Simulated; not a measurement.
# CsHgCl3, BLYP: a self-consistent calculation at fixed positions

Program: an electronic-structure code (development build), plane waves with its own PAW datasets. The cell is strained, with displaced atoms. It was generated, and needn't be a real material.

## Input

Lengths are in Å, energies in eV and positions fractional. Keys for the starting density, mixing and convergence are left out.

```yaml
crystal:
  lattice:
    - [5.503702, -0.002544, -0.004092]
    - [-0.002544, 5.498814, 0.003273]
    - [-0.004092, 0.003273, 5.491879]
  atoms:
    - { symbol: Cs, position: [0.00543, 0.030235, 0.940924] }
    - { symbol: Hg, position: [0.507657, 0.528198, 0.488701] }
    - { symbol: Cl, position: [0.976947, 0.532729, 0.475152] }
    - { symbol: Cl, position: [0.511276, 0.007951, 0.490638] }
    - { symbol: Cl, position: [0.540829, 0.589745, 0.01409] }
kpoints:
  mp_grid: { grid: [3, 4, 4], shift: [0.5, 0.5, 0.0] }
magnetization:
  spin_polarized: false
scf:
  occupations: { method: gaussian, width: 0.2441 }
  lower_state_search: "off"
hamiltonian:
  pseudopotentials: { kind: paw }
  xc: blyp
basis:
  ecutwfc: 420
```

## Result

- Free energy: -22789.7251 eV per cell, -4557.9450 eV per atom (its zero depends on the PAW datasets)
- Energy extrapolated to zero smearing: -22789.7232 eV per cell
- Valence electrons: 50
- k-points at the start of the run: 24
- Spin: not polarised

Electrons near each atom are the smooth valence density's integral over a sphere (radii in Å: Cs 1.40, Hg 1.40, Cl 1.28). The spheres may overlap, only waves up to 11 Å⁻¹ are summed, and the values aren't ionic charges.

| Atom | Electrons |
|---|---|
| Cs 1 | 6.66 |
| Hg 2 | 18.36 |
| Cl 3 | 6.17 |
| Cl 4 | 6.16 |
| Cl 5 | 6.16 |

Long-wave Fourier components of the smooth valence density, as its integral over the cell times exp(-iG·r), in electrons:

| h k l | d, Å | Re | Im |
|---|---|---|---|
| 1 0 0 | 5.504 | -16.4 | 3.33 |
| 0 1 0 | 5.499 | -15.4 | 5.81 |
| 0 0 1 | 5.492 | -16.9 | -0.71 |
| 1 -1 0 | 3.892 | 14.4 | 2.49 |
| 1 0 -1 | 3.890 | 14.1 | -3.29 |
| 1 1 0 | 3.888 | 12.6 | -6.88 |
| 0 1 1 | 3.888 | 15.3 | 1.85 |
| 1 0 1 | 3.885 | 14.7 | 1.97 |
| 0 1 -1 | 3.884 | 13.6 | -4.99 |
| 1 -1 -1 | 3.178 | 1.31 | 0.44 |
| 1 1 -1 | 3.174 | 0.60 | -2.11 |
| 1 1 1 | 3.173 | 0.36 | -0.39 |
| 1 -1 1 | 3.172 | 0.96 | 1.90 |
| 2 0 0 | 2.752 | 22.6 | -2.29 |

This state isn't known to be the ground state.
